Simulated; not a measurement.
# O2SePb2, HSE06 with spin-orbit coupling: a self-consistent calculation at fixed positions

Program: an electronic-structure code (development build), plane waves with its own PAW datasets. The cell is a known structure type with other elements put in, then strained and with its atoms displaced. It was generated, and needn't be a real material.

## Input

Lengths are in Å, energies in eV and positions fractional. Keys for the starting density, mixing and convergence are left out.

```yaml
crystal:
  lattice:
    - [1.937734, 3.35556, 0.009215]
    - [-1.955111, 3.365593, 0.007838]
    - [0.00242, 0.017301, 6.843553]
  atoms:
    - { symbol: O, position: [0.355178, 0.305244, 0.624471] }
    - { symbol: O, position: [0.676558, 0.646873, 0.36394] }
    - { symbol: Se, position: [0.962664, 0.037124, 0.009233] }
    - { symbol: Pb, position: [0.329745, 0.306402, 0.277549] }
    - { symbol: Pb, position: [0.659736, 0.668529, 0.711356] }
kpoints:
  mp_grid: { grid: [3, 3, 2], shift: [0, 0, 0] }
magnetization:
  noncollinear: true
  spin_orbit: true
scf:
  occupations: { method: methfessel_paxton, width: 0.1354 }
hamiltonian:
  pseudopotentials: { kind: paw_fr }
  xc: hse06
basis:
  ecutwfc: 420
```

## Result

The hybrid ran on the mesh above. Its free energy and density were then corrected to a 5×5×3 mesh, by adding the change that a PBE run showed between the two meshes.

- Free energy: -30442.4754 eV per cell, -6088.4951 eV per atom (its zero depends on the PAW datasets)
- Valence electrons: 56
- k-points at the start of the run: 10
- Spin: spinor wavefunctions, with every site's spin moment under 0.01 μB

Electrons near each atom are the smooth valence density's integral over a sphere (radii in Å: O 0.95, Se 1.40, Pb 1.40). The spheres may overlap, only waves up to 11 Å⁻¹ are summed, and the values aren't ionic charges.

| Atom | Electrons |
|---|---|
| O 1 | 5.63 |
| O 2 | 5.63 |
| Se 3 | 15.02 |
| Pb 4 | 11.91 |
| Pb 5 | 11.97 |

Long-wave Fourier components of the smooth valence density, as its integral over the cell times exp(-iG·r), in electrons:

| h k l | d, Å | Re | Im |
|---|---|---|---|
| 0 0 1 | 6.843 | 1.97 | -1.28 |
| 0 0 2 | 3.422 | -4.33 | -2.54 |
| 0 1 0 | 3.376 | -0.23 | -3.92 |
| 1 0 0 | 3.361 | -2.24 | 2.99 |
| 1 1 0 | 3.361 | -2.44 | -1.29 |
| 0 1 1 | 3.030 | 7.14 | -2.90 |
| 0 1 -1 | 3.025 | 22.6 | -1.54 |
| 1 1 1 | 3.022 | 21.9 | 1.12 |
| 1 0 1 | 3.021 | 8.62 | 0.57 |
| 1 0 -1 | 3.013 | 22.4 | 3.45 |
| 1 1 -1 | 3.010 | 9.39 | 0.01 |
| 0 1 2 | 2.406 | 10.9 | -3.35 |
| 1 1 2 | 2.404 | 18.1 | 0.20 |
| 1 0 2 | 2.402 | 12.3 | 2.18 |

This state isn't known to be the ground state.
